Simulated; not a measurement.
# YbPd3B, a composed functional: a self-consistent calculation at fixed positions

Program: an electronic-structure code (development build), plane waves with its own PAW datasets. The cell is a known structure type with other elements put in, then strained and with its atoms displaced. It was generated, and needn't be a real material.

## Input

Lengths are in Å, energies in eV and positions fractional. Keys for the starting density, mixing and convergence are left out.

```yaml
crystal:
  lattice:
    - [3.936957, -0.05748, -0.005638]
    - [-0.05748, 4.069671, 0.029078]
    - [-0.005638, 0.029078, 3.970091]
  atoms:
    - { symbol: Yb, position: [0.00714, 0.004424, 0.01411] }
    - { symbol: Pd, position: [0.997172, 0.507567, 0.506806] }
    - { symbol: Pd, position: [0.491015, 0.999683, 0.514521] }
    - { symbol: Pd, position: [0.489257, 0.516383, 0.004667] }
    - { symbol: B, position: [0.513731, 0.4973, 0.481812] }
kpoints:
  mp_grid: { grid: [3, 3, 3], shift: [0, 0, 0] }
magnetization:
  spin_polarized: false
scf:
  occupations: { method: fermi_dirac }
hamiltonian:
  pseudopotentials: { kind: paw }
  xc:
    exchange: pbe
    correlation: pbe
    exx: { coeff: 0.198, omega: 0.19 }
basis:
  ecutwfc: 420
```

## Result

The hybrid ran on the mesh above. Its free energy and density were then corrected to a 5×5×5 mesh, by adding the change that a PBE run showed between the two meshes.

- Free energy: -34875.3941 eV per cell, -6975.0788 eV per atom (its zero depends on the PAW datasets)
- Valence electrons: 81
- k-points at the start of the run: 14
- Spin: not polarised

Electrons near each atom are the smooth valence density's integral over a sphere (radii in Å: Yb 1.40, Pd 1.40, B 1.15). The spheres may overlap, only waves up to 11 Å⁻¹ are summed, and the values aren't ionic charges.

| Atom | Electrons |
|---|---|
| Yb 1 | 22.49 |
| Pd 2 | 18.00 |
| Pd 3 | 17.90 |
| Pd 4 | 17.98 |
| B 5 | 3.94 |

Long-wave Fourier components of the smooth valence density, as its integral over the cell times exp(-iG·r), in electrons:

| h k l | d, Å | Re | Im |
|---|---|---|---|
| 0 1 0 | 4.068 | 3.26 | 1.58 |
| 0 0 1 | 3.970 | 3.19 | -0.47 |
| 1 0 0 | 3.936 | 3.24 | -2.15 |
| 1 -1 0 | 2.870 | 6.00 | 0.13 |
| 0 1 1 | 2.862 | 6.09 | -0.20 |
| 0 1 -1 | 2.821 | 6.11 | 0.56 |
| 1 0 -1 | 2.799 | 5.99 | 0.30 |
| 1 0 1 | 2.791 | 5.94 | -2.60 |
| 1 1 0 | 2.789 | 6.01 | -1.95 |
| 1 -1 -1 | 2.339 | 40.1 | 5.33 |
| 1 -1 1 | 2.313 | 39.8 | -0.32 |
| 1 1 1 | 2.291 | 39.3 | -3.74 |
| 1 1 -1 | 2.273 | 39.1 | 1.76 |
| 0 2 0 | 2.034 | 35.2 | -2.88 |

This state isn't known to be the ground state.
